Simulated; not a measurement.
# NCu3, a composed functional: a self-consistent calculation at fixed positions

Program: an electronic-structure code (development build), plane waves with its own PAW datasets. The cell matches entry 1010167 of the Crystallography Open Database, at 1.051 times its volume per atom.

## Input

Lengths are in Å, energies in eV and positions fractional. Keys for the starting density, mixing and convergence are left out.

```yaml
crystal:
  lattice:
    - [3.871115, 0.0, 0.0]
    - [0.0, 3.871115, 0.0]
    - [0.0, 0.0, 3.871115]
  atoms:
    - { symbol: "N", position: [0.0, 0.0, 0.0] }
    - { symbol: Cu, position: [0.5, 0.0, 0.0], spin: 1.0 }
    - { symbol: Cu, position: [0.0, 0.5, 0.0], spin: 1.0 }
    - { symbol: Cu, position: [0.0, 0.0, 0.5], spin: 1.0 }
kpoints:
  mp_grid: { grid: [3, 3, 3], shift: [0, 0, 0] }
magnetization:
  spin_polarized: true
scf:
  occupations: { method: fermi_dirac }
hamiltonian:
  pseudopotentials: { kind: paw }
  xc:
    exchange: pbe
    correlation: pbe
    exx: { coeff: 0.486, omega: 0.155 }
basis:
  ecutwfc: 420
```

## Result

The hybrid ran on the mesh above. Its free energy and density were then corrected to a 5×5×5 mesh, by adding the change that a PBE run showed between the two meshes.

- Free energy: -20253.6066 eV per cell, -5063.4017 eV per atom (its zero depends on the PAW datasets)
- Valence electrons: 62
- k-points at the start of the run: 4
- Spin: collinear, with every site's spin moment under 0.01 μB

Electrons near each atom are the smooth valence density's integral over a sphere (radii in Å: N 1.02, Cu 1.40). The spheres may overlap, only waves up to 11 Å⁻¹ are summed, and the values aren't ionic charges.

| Atom | Electrons |
|---|---|
| N 1 | 5.03 |
| Cu 2 | 18.93 |
| Cu 3 | 18.93 |
| Cu 4 | 18.93 |

Long-wave Fourier components of the smooth valence density, as its integral over the cell times exp(-iG·r), in electrons:

| h k l | d, Å | Re | Im |
|---|---|---|---|
| 0 0 1 | 3.871 | 20.1 | 0.00 |
| 0 1 0 | 3.871 | 20.1 | 0.00 |
| 1 0 0 | 3.871 | 20.1 | 0.00 |
| 0 1 1 | 2.737 | -10.9 | 0.00 |
| 0 1 -1 | 2.737 | -10.9 | 0.00 |
| 1 0 1 | 2.737 | -10.9 | 0.00 |
| 1 0 -1 | 2.737 | -10.9 | 0.00 |
| 1 1 0 | 2.737 | -10.9 | 0.00 |
| 1 -1 0 | 2.737 | -10.9 | 0.00 |
| 1 1 1 | 2.235 | -35.0 | 0.00 |
| 1 1 -1 | 2.235 | -35.0 | 0.00 |
| 1 -1 1 | 2.235 | -35.0 | 0.00 |
| 1 -1 -1 | 2.235 | -35.0 | 0.00 |
| 0 0 2 | 1.936 | 35.5 | 0.00 |

This state isn't known to be the ground state.
